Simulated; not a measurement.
# N2CaC, a composed functional: a self-consistent calculation at fixed positions

Program: an electronic-structure code (development build), plane waves with its own PAW datasets. The cell is a known structure type with other elements put in, at an estimated volume, with no exact symmetry. It was generated, and needn't be a real material.

## Input

Lengths are in Å, energies in eV and positions fractional. Keys for the starting density, mixing and convergence are left out.

```yaml
crystal:
  lattice:
    - [1.313507, -3.71053113, 0.00032947]
    - [-0.06027421, 2.07838209, -3.21876496]
    - [4.04210919, 3.6087243, 0.03997415]
  atoms:
    - { symbol: "N", position: [0.433982, 0.58223, 0.27161] }
    - { symbol: "N", position: [0.583779, 0.425767, 0.73281] }
    - { symbol: Ca, position: [0.987736, 0.98886, 0.006268] }
    - { symbol: C, position: [0.492306, 0.493111, 0.494288] }
kpoints:
  mp_grid: { grid: [6, 6, 4], shift: [0.5, 0.5, 0.5] }
magnetization:
  spin_polarized: false
scf:
  occupations: { method: methfessel_paxton, width: 0.057 }
  lower_state_search: "off"
hamiltonian:
  pseudopotentials: { kind: paw }
  xc: { exchange: r2scan, correlation: pbe }
basis:
  ecutwfc: 500
```

## Result

- Free energy: -2846.0212 eV per cell, -711.5053 eV per atom (its zero depends on the PAW datasets)
- Energy extrapolated to zero smearing: -2846.0212 eV per cell
- Valence electrons: 24
- k-points at the start of the run: 72
- Spin: not polarised

Electrons near each atom are the smooth valence density's integral over a sphere (radii in Å: N 1.02, Ca 1.40, C 1.06). The spheres may overlap, only waves up to 11 Å⁻¹ are summed, and the values aren't ionic charges.

| Atom | Electrons |
|---|---|
| N 1 | 5.68 |
| N 2 | 5.50 |
| Ca 3 | 8.33 |
| C 4 | 5.95 |

Long-wave Fourier components of the smooth valence density, as the integral over the cell of the density times exp(-iG·r), in electrons:

| h k l | d, Å | Re | Im |
|---|---|---|---|
| 0 0 1 | 4.927 | 3.50 | -0.34 |
| 1 -1 -1 | 3.294 | -3.11 | 0.48 |
| 1 0 0 | 3.263 | -3.14 | 0.72 |
| 0 1 0 | 3.224 | -3.04 | 0.50 |
| 1 0 -1 | 3.102 | 12.0 | 0.50 |
| 1 -1 0 | 3.077 | 12.1 | -0.06 |
| 0 1 1 | 2.962 | 11.7 | 0.19 |
| 0 1 -1 | 2.493 | 4.27 | 0.52 |
| 1 -1 -2 | 2.491 | 4.28 | 0.27 |
| 0 0 2 | 2.464 | 0.58 | -0.08 |
| 1 0 1 | 2.452 | 4.31 | 0.48 |
| 1 0 -2 | 2.257 | 6.73 | 0.64 |
| 1 -1 1 | 2.228 | 6.61 | -0.42 |
| 0 1 2 | 2.161 | 6.32 | -0.43 |

This state isn't known to be the ground state.
